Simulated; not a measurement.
# HoO6B2Sn, PBE: a self-consistent calculation at fixed positions

Program: an electronic-structure code (development build), plane waves with its own PAW datasets. The cell is a known structure type with other elements put in, then strained and with its atoms displaced. It was generated, and needn't be a real material.

## Input

Lengths are in Å, energies in eV and positions fractional. Keys for the starting density, mixing and convergence are left out.

```yaml
crystal:
  lattice:
    - [2.49962, 4.229588, -0.03254]
    - [-2.445206, 4.198172, -0.040611]
    - [-2.454213, 1.34114, 5.528737]
  atoms:
    - { symbol: Ho, position: [0.990547, 0.018218, 0.971956] }
    - { symbol: O, position: [0.465058, 0.217811, 0.731059] }
    - { symbol: O, position: [0.324917, 0.716091, 0.737413] }
    - { symbol: O, position: [0.939822, 0.587297, 0.730896] }
    - { symbol: O, position: [0.525409, 0.798778, 0.245469] }
    - { symbol: O, position: [0.656087, 0.291137, 0.2555] }
    - { symbol: O, position: [0.04952, 0.410497, 0.278172] }
    - { symbol: B, position: [0.262096, 0.489389, 0.779927] }
    - { symbol: B, position: [0.744582, 0.534941, 0.219274] }
    - { symbol: Sn, position: [0.488805, 0.990413, 0.498247] }
kpoints:
  mp_grid: { grid: [4, 5, 3], shift: [0.5, 0.0, 0.5] }
magnetization:
  spin_polarized: false
scf:
  occupations: { method: fermi_dirac }
  lower_state_search: "off"
hamiltonian:
  pseudopotentials: { kind: paw }
  xc: pbe
basis:
  ecutwfc: 420
```

## Result

- Free energy: -21063.0774 eV per cell, -2106.3077 eV per atom (its zero depends on the PAW datasets)
- Energy extrapolated to zero smearing: -21062.7035 eV per cell
- Valence electrons: 77
- k-points at the start of the run: 30
- Spin: not polarised

Electrons near each atom are the smooth valence density's integral over a sphere (radii in Å: Ho 1.40, O 0.95, B 1.15, Sn 1.40). The spheres may overlap, only waves up to 11 Å⁻¹ are summed, and the values aren't ionic charges.

| Atom | Electrons |
|---|---|
| Ho 1 | 18.83 |
| O 2 | 5.91 |
| O 3 | 6.07 |
| O 4 | 5.88 |
| O 5 | 5.99 |
| O 6 | 5.85 |
| O 7 | 5.98 |
| B 8 | 6.09 |
| B 9 | 6.10 |
| Sn 10 | 12.53 |

Long-wave Fourier components of the smooth valence density, as its integral over the cell times exp(-iG·r), in electrons:

| h k l | d, Å | Re | Im |
|---|---|---|---|
| 0 0 1 | 5.544 | 4.28 | 2.95 |
| 1 0 0 | 4.147 | 0.27 | 0.01 |
| 1 1 0 | 4.101 | 1.28 | -2.03 |
| 0 1 1 | 4.098 | 1.88 | 0.63 |
| 1 0 -1 | 3.821 | 13.8 | -1.33 |
| 0 1 0 | 3.796 | 13.3 | -1.15 |
| 1 1 1 | 3.732 | 14.3 | 3.10 |
| 1 1 -1 | 2.986 | 31.8 | -3.04 |
| 1 0 1 | 2.977 | 29.2 | 4.62 |
| 0 1 2 | 2.952 | 32.0 | 3.02 |
| 0 0 2 | 2.772 | -7.69 | 3.47 |
| 1 0 -2 | 2.636 | 9.20 | -5.59 |
| 0 1 -1 | 2.632 | 9.72 | -3.06 |
| 1 1 2 | 2.589 | 8.57 | 2.31 |

This state isn't known to be the ground state.
